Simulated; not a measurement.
# Mo2Te4, PBE: a self-consistent calculation at fixed positions

Program: an electronic-structure code (development build), plane waves with its own PAW datasets. The cell is strained, with displaced atoms. It was generated, and needn't be a real material.

## Input

Lengths are in Å, energies in eV and positions fractional. Keys for the starting density, mixing and convergence are left out.

```yaml
crystal:
  lattice:
    - [1.714817, 3.110174, -0.01715]
    - [-1.734935, 3.121789, -0.101212]
    - [0.33357, -0.271171, 14.180913]
  atoms:
    - { symbol: Mo, position: [0.395395, 0.280681, 0.249767] }
    - { symbol: Mo, position: [0.708519, 0.630864, 0.745143] }
    - { symbol: Te, position: [0.346811, 0.286556, 0.623684] }
    - { symbol: Te, position: [0.651202, 0.670998, 0.133658] }
    - { symbol: Te, position: [0.385571, 0.306368, 0.877451] }
    - { symbol: Te, position: [0.709178, 0.644428, 0.370682] }
kpoints:
  mp_grid: { grid: [6, 6, 2], shift: [0.5, 0.0, 0.0] }
magnetization:
  spin_polarized: false
scf:
  occupations: { method: gaussian, width: 0.0139 }
  lower_state_search: "off"
hamiltonian:
  pseudopotentials: { kind: paw }
  xc: pbe
basis:
  ecutwfc: 420
```

## Result

- Free energy: -37832.4199 eV per cell, -6305.4033 eV per atom (its zero depends on the PAW datasets)
- Energy extrapolated to zero smearing: -37832.4199 eV per cell
- Valence electrons: 92
- k-points at the start of the run: 36
- Spin: not polarised

Electrons near each atom are the smooth valence density's integral over a sphere (radii in Å: Mo 1.40, Te 1.40). The spheres may overlap, only waves up to 11 Å⁻¹ are summed, and the values aren't ionic charges.

| Atom | Electrons |
|---|---|
| Mo 1 | 12.96 |
| Mo 2 | 12.72 |
| Te 3 | 14.28 |
| Te 4 | 14.37 |
| Te 5 | 14.17 |
| Te 6 | 14.28 |

Long-wave Fourier components of the smooth valence density, as its integral over the cell times exp(-iG·r), in electrons:

| h k l | d, Å | Re | Im |
|---|---|---|---|
| 0 0 1 | 14.161 | -0.63 | -1.14 |
| 0 0 2 | 7.080 | -26.5 | -0.74 |
| 0 0 3 | 4.720 | 0.51 | 2.98 |
| 0 0 4 | 3.540 | -24.4 | 2.59 |
| 1 1 0 | 3.114 | -28.0 | 0.24 |
| 1 1 -1 | 3.066 | 12.8 | 1.21 |
| 0 1 0 | 3.022 | -22.6 | -4.30 |
| 1 1 1 | 3.018 | -5.89 | 0.86 |
| 1 0 0 | 3.009 | -28.6 | 5.61 |
| 0 1 -1 | 2.993 | -10.4 | 0.44 |
| 1 0 1 | 2.958 | 6.57 | 0.95 |
| 1 0 -1 | 2.929 | -12.8 | -1.57 |
| 0 1 1 | 2.920 | 10.9 | 0.45 |
| 1 1 -2 | 2.891 | 10.8 | -0.31 |

This state isn't known to be the ground state.
